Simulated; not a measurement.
# S2In4, a composed functional: a self-consistent calculation at fixed positions

Program: an electronic-structure code (development build), plane waves with its own PAW datasets. The cell is a known structure type with other elements put in, then strained and with its atoms displaced. It was generated, and needn't be a real material.

## Input

Lengths are in Å, energies in eV and positions fractional. Keys for the starting density, mixing and convergence are left out.

```yaml
crystal:
  lattice:
    - [5.886261, -0.005152, 0.008725]
    - [-0.005775, 6.592958, 0.000304]
    - [0.004783, 0.000149, 3.220058]
  atoms:
    - { symbol: S, position: [0.987746, 0.943465, 0.930398] }
    - { symbol: S, position: [0.527709, 0.528264, 0.535895] }
    - { symbol: In, position: [0.199409, 0.330239, 0.001042] }
    - { symbol: In, position: [0.817772, 0.632726, 0.965475] }
    - { symbol: In, position: [0.699067, 0.158651, 0.427137] }
    - { symbol: In, position: [0.356341, 0.872102, 0.538029] }
kpoints:
  mp_grid: { grid: [3, 3, 6], shift: [0.5, 0.0, 0.5] }
magnetization:
  spin_polarized: false
scf:
  occupations: { method: methfessel_paxton, width: 0.0177 }
  lower_state_search: "off"
hamiltonian:
  pseudopotentials: { kind: paw }
  xc: { exchange: { pbe: 0.4, slater: 0.6 }, correlation: pbe }
basis:
  ecutwfc: 420
```

## Result

- Free energy: -23665.1897 eV per cell, -3944.1983 eV per atom (its zero depends on the PAW datasets)
- Energy extrapolated to zero smearing: -23665.1897 eV per cell
- Valence electrons: 64
- k-points at the start of the run: 27
- Spin: not polarised

Electrons near each atom are the smooth valence density's integral over a sphere (radii in Å: S 1.32, In 1.40). The spheres may overlap, only waves up to 11 Å⁻¹ are summed, and the values aren't ionic charges.

| Atom | Electrons |
|---|---|
| S 1 | 5.46 |
| S 2 | 5.52 |
| In 3 | 11.42 |
| In 4 | 11.80 |
| In 5 | 11.50 |
| In 6 | 11.55 |

Long-wave Fourier components of the smooth valence density, as its integral over the cell times exp(-iG·r), in electrons:

| h k l | d, Å | Re | Im |
|---|---|---|---|
| 0 1 0 | 6.593 | 0.70 | -0.32 |
| 1 0 0 | 5.886 | -2.20 | 2.57 |
| 1 -1 0 | 4.395 | -0.72 | -1.45 |
| 1 1 0 | 4.387 | -3.98 | -2.93 |
| 0 2 0 | 3.296 | -3.56 | 0.42 |
| 0 0 1 | 3.220 | 0.67 | 1.88 |
| 2 0 0 | 2.943 | -13.5 | 3.48 |
| 0 1 1 | 2.893 | -18.0 | -1.53 |
| 0 1 -1 | 2.893 | -6.81 | 0.80 |
| 1 -2 0 | 2.878 | -25.1 | 1.96 |
| 1 2 0 | 2.874 | 23.5 | 0.04 |
| 1 0 1 | 2.829 | 18.4 | -0.25 |
| 1 0 -1 | 2.821 | 13.0 | -2.30 |
| 2 -1 0 | 2.689 | 17.0 | -4.14 |

This state isn't known to be the ground state.
